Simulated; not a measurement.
# Na4Al2Bi2, r2SCAN: a self-consistent calculation at fixed positions

Program: an electronic-structure code (development build), plane waves with its own PAW datasets. The cell is a known structure type with other elements put in, at an estimated volume. It was generated, and needn't be a real material.

## Input

Lengths are in Å, energies in eV and positions fractional. Keys for the starting density, mixing and convergence are left out.

```yaml
crystal:
  lattice:
    - [5.117635, 0.0, 0.0]
    - [-2.558817, 4.432002, 0.0]
    - [0.0, 0.0, 10.186196]
  atoms:
    - { symbol: Na, position: [0.3333, 0.6667, 0.5808] }
    - { symbol: Na, position: [0.6666, 0.3333, 0.0808] }
    - { symbol: Na, position: [0.3333, 0.6667, 0.9192] }
    - { symbol: Na, position: [0.6667, 0.3334, 0.4192] }
    - { symbol: Al, position: [0.0, 0.0, 0.25] }
    - { symbol: Al, position: [0.0, 0.0, 0.75] }
    - { symbol: Bi, position: [0.3333, 0.6667, 0.25] }
    - { symbol: Bi, position: [0.6666, 0.3333, 0.75] }
kpoints:
  mp_grid: { grid: [4, 4, 2], shift: [0.0, 0.0, 0.0] }
magnetization:
  spin_polarized: false
scf:
  occupations: { method: fermi_dirac, width: 0.0286 }
  lower_state_search: "off"
hamiltonian:
  pseudopotentials: { kind: paw }
  xc: r2scan
basis:
  ecutwfc: 500
```

## Result

- Free energy: -31858.2553 eV per cell, -3982.2819 eV per atom (its zero depends on the PAW datasets)
- Energy extrapolated to zero smearing: -31858.2491 eV per cell
- Valence electrons: 72
- k-points at the start of the run: 20
- Spin: not polarised

Electrons near each atom are the smooth valence density's integral over a sphere (radii in Å: Na 1.40, Al 1.40, Bi 1.40). The spheres may overlap, only waves up to 11 Å⁻¹ are summed, and the values aren't ionic charges.

| Atom | Electrons |
|---|---|
| Na 1 | 8.23 |
| Na 2 | 8.23 |
| Na 3 | 8.23 |
| Na 4 | 8.23 |
| Al 5 | 1.78 |
| Al 6 | 1.78 |
| Bi 7 | 12.92 |
| Bi 8 | 12.92 |

Long-wave Fourier components of the smooth valence density, as its integral over the cell times exp(-iG·r), in electrons:

| h k l | d, Å | Re | Im |
|---|---|---|---|
| 0 0 2 | 5.093 | -10.5 | 0.00 |
| 1 0 0 | 4.432 | -23.1 | -0.01 |
| 0 1 0 | 4.432 | -23.1 | 0.00 |
| 1 -1 0 | 4.432 | -23.1 | -0.01 |
| 1 0 1 | 4.064 | -5.54 | -0.01 |
| 1 0 -1 | 4.064 | 5.54 | 0.00 |
| 0 1 1 | 4.064 | 5.55 | 0.00 |
| 0 1 -1 | 4.064 | -5.54 | 0.00 |
| 1 -1 1 | 4.064 | 5.54 | 0.00 |
| 1 -1 -1 | 4.064 | -5.54 | 0.00 |
| 1 0 2 | 3.343 | 0.27 | 0.00 |
| 1 0 -2 | 3.343 | 0.27 | 0.00 |
| 0 1 2 | 3.343 | 0.26 | 0.00 |
| 0 1 -2 | 3.343 | 0.27 | 0.00 |

This state isn't known to be the ground state.
